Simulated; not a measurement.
# BaP2O8Cu, a composed functional: a self-consistent calculation at fixed positions

Program: an electronic-structure code (development build), plane waves with its own PAW datasets. The cell is a known structure type with other elements put in, at an estimated volume. It was generated, and needn't be a real material.

## Input

Lengths are in Å, energies in eV and positions fractional. Keys for the starting density, mixing and convergence are left out.

```yaml
crystal:
  lattice:
    - [5.15501756, 0.0, 0.0]
    - [-2.57750878, 4.46437745, 0.0]
    - [0.0, 0.0, 7.72733717]
  atoms:
    - { symbol: Ba, position: [0.0, 0.0, 0.0] }
    - { symbol: P, position: [0.3333, 0.6667, 0.732] }
    - { symbol: P, position: [0.6667, 0.3333, 0.268] }
    - { symbol: O, position: [0.3333, 0.6667, 0.9298] }
    - { symbol: O, position: [0.6667, 0.3333, 0.0702] }
    - { symbol: Cu, position: [0.0, 0.0, 0.5] }
    - { symbol: O, position: [0.1745, 0.349, 0.6655] }
    - { symbol: O, position: [0.651, 0.8255, 0.6655] }
    - { symbol: O, position: [0.1745, 0.8255, 0.6655] }
    - { symbol: O, position: [0.349, 0.1745, 0.3345] }
    - { symbol: O, position: [0.8255, 0.651, 0.3345] }
    - { symbol: O, position: [0.8255, 0.1745, 0.3345] }
kpoints:
  mp_grid: { grid: [4, 4, 3], shift: [0.0, 0.0, 0.5] }
magnetization:
  spin_polarized: false
scf:
  occupations: { method: fermi_dirac }
  lower_state_search: "off"
hamiltonian:
  pseudopotentials: { kind: paw }
  xc: { exchange: { slater: 0.64, rpbe: 0.36 }, correlation: pbesol }
basis:
  ecutwfc: 420
```

## Result

- Free energy: -18296.2136 eV per cell, -1524.6845 eV per atom (its zero depends on the PAW datasets)
- Energy extrapolated to zero smearing: -18296.0163 eV per cell
- Valence electrons: 87
- k-points at the start of the run: 17
- Spin: not polarised

Electrons near each atom are the smooth valence density's integral over a sphere (radii in Å: Ba 1.40, P 1.39, O 0.95, Cu 1.40). The spheres may overlap, only waves up to 11 Å⁻¹ are summed, and the values aren't ionic charges.

| Atom | Electrons |
|---|---|
| Ba 1 | 7.28 |
| P 2 | 10.32 |
| P 3 | 10.32 |
| O 4 | 5.78 |
| O 5 | 5.78 |
| Cu 6 | 18.83 |
| O 7 | 5.83 |
| O 8 | 5.83 |
| O 9 | 5.83 |
| O 10 | 5.83 |
| O 11 | 5.83 |
| O 12 | 5.83 |

Long-wave Fourier components of the smooth valence density, as its integral over the cell times exp(-iG·r), in electrons:

| h k l | d, Å | Re | Im |
|---|---|---|---|
| 0 0 1 | 7.727 | -17.9 | 0.00 |
| 1 0 0 | 4.464 | 17.5 | 0.00 |
| 0 1 0 | 4.464 | 17.5 | 0.00 |
| 1 -1 0 | 4.464 | 17.5 | 0.00 |
| 1 0 1 | 3.866 | -0.49 | 0.00 |
| 1 0 -1 | 3.866 | -33.0 | 0.00 |
| 0 1 1 | 3.866 | -33.0 | 0.00 |
| 0 1 -1 | 3.866 | -0.49 | 0.00 |
| 1 -1 1 | 3.866 | -33.0 | 0.00 |
| 1 -1 -1 | 3.866 | -0.50 | 0.00 |
| 0 0 2 | 3.864 | 7.63 | 0.00 |
| 0 1 2 | 2.921 | 16.5 | 0.00 |
| 0 1 -2 | 2.921 | 12.5 | 0.00 |
| 1 0 2 | 2.921 | 12.5 | 0.00 |

This state isn't known to be the ground state.
